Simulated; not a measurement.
# Pb2Ni2O8, a composed functional +U: a self-consistent calculation at fixed positions

Program: an electronic-structure code (development build), plane waves with its own PAW datasets. The cell is a known structure type with other elements put in, at an estimated volume. It was generated, and needn't be a real material.

## Input

Lengths are in Å, energies in eV and positions fractional. Keys for the starting density, mixing and convergence are left out.

```yaml
crystal:
  lattice:
    - [4.76133695, 0.0, 0.0]
    - [0.0, 5.51381794, 0.0]
    - [-0.32820346, 0.0, 4.94134666]
  atoms:
    - { symbol: Pb, position: [0.5, 0.711, 0.25] }
    - { symbol: Pb, position: [0.5, 0.289, 0.75] }
    - { symbol: Ni, position: [0.0, 0.159, 0.25] }
    - { symbol: Ni, position: [0.0, 0.841, 0.75] }
    - { symbol: O, position: [0.214, 0.861, 0.492] }
    - { symbol: O, position: [0.786, 0.861, 0.008] }
    - { symbol: O, position: [0.786, 0.139, 0.508] }
    - { symbol: O, position: [0.214, 0.139, 0.992] }
    - { symbol: O, position: [0.242, 0.407, 0.399] }
    - { symbol: O, position: [0.758, 0.407, 0.101] }
    - { symbol: O, position: [0.758, 0.593, 0.601] }
    - { symbol: O, position: [0.242, 0.593, 0.899] }
kpoints:
  mp_grid: { grid: [4, 3, 4], shift: [0.0, 0.5, 0.5] }
magnetization:
  spin_polarized: false
scf:
  occupations: { method: fermi_dirac }
  lower_state_search: "off"
hamiltonian:
  pseudopotentials: { kind: paw }
  xc: { exchange: r2scan, correlation: pbesol }
  hubbard:
    projectors: all-electron-ortho-atomic
    sites: [{ species: Ni, l: d, u_eff: 1.37 }]
basis:
  ecutwfc: 500
```

## Result

- Free energy: -40114.2781 eV per cell, -3342.8565 eV per atom (its zero depends on the PAW datasets)
- Energy extrapolated to zero smearing: -40114.2441 eV per cell
- Valence electrons: 112
- k-points at the start of the run: 16
- Spin: not polarised

Electrons near each atom are the smooth valence density's integral over a sphere (radii in Å: Pb 1.40, Ni 1.38, O 0.95). The spheres may overlap, only waves up to 11 Å⁻¹ are summed, and the values aren't ionic charges.

| Atom | Electrons |
|---|---|
| Pb 1 | 12.20 |
| Pb 2 | 12.20 |
| Ni 3 | 19.12 |
| Ni 4 | 19.12 |
| O 5 | 5.79 |
| O 6 | 5.79 |
| O 7 | 5.79 |
| O 8 | 5.79 |
| O 9 | 5.64 |
| O 10 | 5.64 |
| O 11 | 5.64 |
| O 12 | 5.64 |

Eigenvalues of the Hubbard occupation matrices (for one spin):

- Ni 3 3d: 0.50 0.58 0.98 0.99 0.99
- Ni 4 3d: 0.50 0.58 0.98 0.99 0.99

Long-wave Fourier components of the smooth valence density, as its integral over the cell times exp(-iG·r), in electrons:

| h k l | d, Å | Re | Im |
|---|---|---|---|
| 0 1 0 | 5.514 | 7.70 | 0.00 |
| 1 0 0 | 4.751 | 16.6 | 0.00 |
| 0 1 1 | 3.680 | -13.0 | 0.00 |
| 0 1 -1 | 3.680 | 13.0 | 0.00 |
| 1 1 0 | 3.599 | 21.7 | 0.00 |
| 1 -1 0 | 3.599 | 21.7 | 0.00 |
| 1 1 -1 | 2.981 | 31.2 | 0.00 |
| 1 -1 -1 | 2.981 | -31.2 | 0.00 |
| 1 1 1 | 2.842 | -40.7 | 0.00 |
| 1 -1 1 | 2.842 | 40.7 | 0.00 |
| 0 2 0 | 2.757 | -19.0 | 0.00 |
| 0 0 2 | 2.471 | -16.0 | 0.00 |
| 0 2 1 | 2.408 | -18.2 | 0.00 |
| 0 2 -1 | 2.408 | 18.2 | 0.00 |

This state isn't known to be the ground state.
